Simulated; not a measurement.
# CuAlS2, a composed functional: a self-consistent calculation at fixed positions

Program: an electronic-structure code (development build), plane waves with its own PAW datasets. The cell is a known structure type with other elements put in, then strained and with its atoms displaced. It was generated, and needn't be a real material.

## Input

Lengths are in Å, energies in eV and positions fractional. Keys for the starting density, mixing and convergence are left out.

```yaml
crystal:
  lattice:
    - [1.693815, 2.93844, -0.02434]
    - [-1.688912, 2.935609, -0.030476]
    - [-1.677938, 0.912569, 7.025721]
  atoms:
    - { symbol: Cu, position: [0.827932, 0.357987, 0.49041] }
    - { symbol: Al, position: [0.308396, 0.32394, 0.99881] }
    - { symbol: S, position: [0.939376, 0.120525, 0.825598] }
    - { symbol: S, position: [0.710963, 0.571743, 0.171481] }
kpoints:
  mp_grid: { grid: [6, 6, 3], shift: [0.0, 0.5, 0.0] }
magnetization:
  spin_polarized: false
scf:
  occupations: { method: fermi_dirac }
  lower_state_search: "off"
hamiltonian:
  pseudopotentials: { kind: paw }
  xc: { exchange: b88, correlation: lda }
basis:
  ecutwfc: 420
```

## Result

- Free energy: -9065.8379 eV per cell, -2266.4595 eV per atom (its zero depends on the PAW datasets)
- Energy extrapolated to zero smearing: -9065.8379 eV per cell
- Valence electrons: 34
- k-points at the start of the run: 54
- Spin: not polarised

Electrons near each atom are the smooth valence density's integral over a sphere (radii in Å: Cu 1.40, Al 1.40, S 1.32). The spheres may overlap, only waves up to 11 Å⁻¹ are summed, and the values aren't ionic charges.

| Atom | Electrons |
|---|---|
| Cu 1 | 18.32 |
| Al 2 | 2.81 |
| S 3 | 5.67 |
| S 4 | 5.69 |

Long-wave Fourier components of the smooth valence density, as the integral over the cell of the density times exp(-iG·r), in electrons:

| h k l | d, Å | Re | Im |
|---|---|---|---|
| 0 0 1 | 7.037 | -10.9 | -1.02 |
| 0 0 2 | 3.518 | 12.4 | 1.82 |
| 1 1 0 | 2.916 | 7.20 | -16.4 |
| 1 0 0 | 2.903 | 8.36 | 15.7 |
| 0 1 1 | 2.896 | 10.4 | 14.7 |
| 0 1 0 | 2.832 | -9.52 | -12.0 |
| 1 0 -1 | 2.831 | -8.10 | -13.5 |
| 1 1 1 | 2.816 | -7.09 | 13.9 |
| 1 1 -1 | 2.587 | -2.96 | 9.57 |
| 1 0 1 | 2.557 | -4.00 | -9.14 |
| 0 1 2 | 2.548 | -5.21 | -8.64 |
| 0 1 -1 | 2.421 | 6.90 | 6.90 |
| 1 0 -2 | 2.416 | 5.89 | 7.67 |
| 1 1 2 | 2.390 | 4.86 | -8.40 |

This state isn't known to be the ground state.
